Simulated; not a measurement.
# Pd4Ca2, PBE: a self-consistent calculation at fixed positions

Program: an electronic-structure code (development build), plane waves with its own PAW datasets. The cell is disordered. It was generated, and needn't be a real material.

## Input

Lengths are in Å, energies in eV and positions fractional. Keys for the starting density, mixing and convergence are left out.

```yaml
crystal:
  lattice:
    - [5.684968, -1.069012, -0.122224]
    - [-0.012661, 6.029987, 0.955366]
    - [-0.508186, -0.994119, 4.850415]
  atoms:
    - { symbol: Pd, position: [0.307504, 0.159254, 0.250001] }
    - { symbol: Pd, position: [0.477178, 0.88956, 0.847996] }
    - { symbol: Pd, position: [0.170074, 0.625303, 0.196506] }
    - { symbol: Pd, position: [0.8157, 0.216103, 0.198037] }
    - { symbol: Ca, position: [0.985601, 0.981327, 0.698312] }
    - { symbol: Ca, position: [0.658029, 0.457714, 0.696911] }
kpoints:
  mp_grid: { grid: [3, 3, 4], shift: [0.5, 0.0, 0.5] }
magnetization:
  spin_polarized: false
scf:
  occupations: { method: fermi_dirac }
  lower_state_search: "off"
hamiltonian:
  pseudopotentials: { kind: paw }
  xc: pbe
basis:
  ecutwfc: 420
```

## Result

- Free energy: -31525.3311 eV per cell, -5254.2218 eV per atom (its zero depends on the PAW datasets)
- Energy extrapolated to zero smearing: -31525.2736 eV per cell
- Valence electrons: 92
- k-points at the start of the run: 18
- Spin: not polarised

Electrons near each atom are the smooth valence density's integral over a sphere (radii in Å: Pd 1.40, Ca 1.40). The spheres may overlap, only waves up to 11 Å⁻¹ are summed, and the values aren't ionic charges.

| Atom | Electrons |
|---|---|
| Pd 1 | 17.03 |
| Pd 2 | 17.07 |
| Pd 3 | 16.93 |
| Pd 4 | 17.10 |
| Ca 5 | 8.37 |
| Ca 6 | 8.31 |

Long-wave Fourier components of the smooth valence density, as its integral over the cell times exp(-iG·r), in electrons:

| h k l | d, Å | Re | Im |
|---|---|---|---|
| 0 1 0 | 5.985 | 13.3 | -8.76 |
| 1 0 0 | 5.658 | -3.70 | -9.06 |
| 0 0 1 | 4.950 | 13.8 | -17.3 |
| 1 -1 0 | 4.574 | -20.5 | 1.59 |
| 0 1 -1 | 3.936 | 25.3 | -3.56 |
| 1 0 -1 | 3.913 | 11.8 | 12.0 |
| 1 1 0 | 3.766 | 6.04 | -5.56 |
| 0 1 1 | 3.704 | -17.2 | 12.0 |
| 1 0 1 | 3.563 | -20.2 | -17.1 |
| 1 -1 -1 | 3.409 | -16.5 | -3.01 |
| 1 -1 1 | 3.312 | -15.5 | 21.3 |
| 1 1 -1 | 3.155 | -19.0 | -1.46 |
| 0 2 0 | 2.993 | -3.10 | -11.4 |
| 1 -2 0 | 2.885 | 14.4 | 14.0 |

This state isn't known to be the ground state.
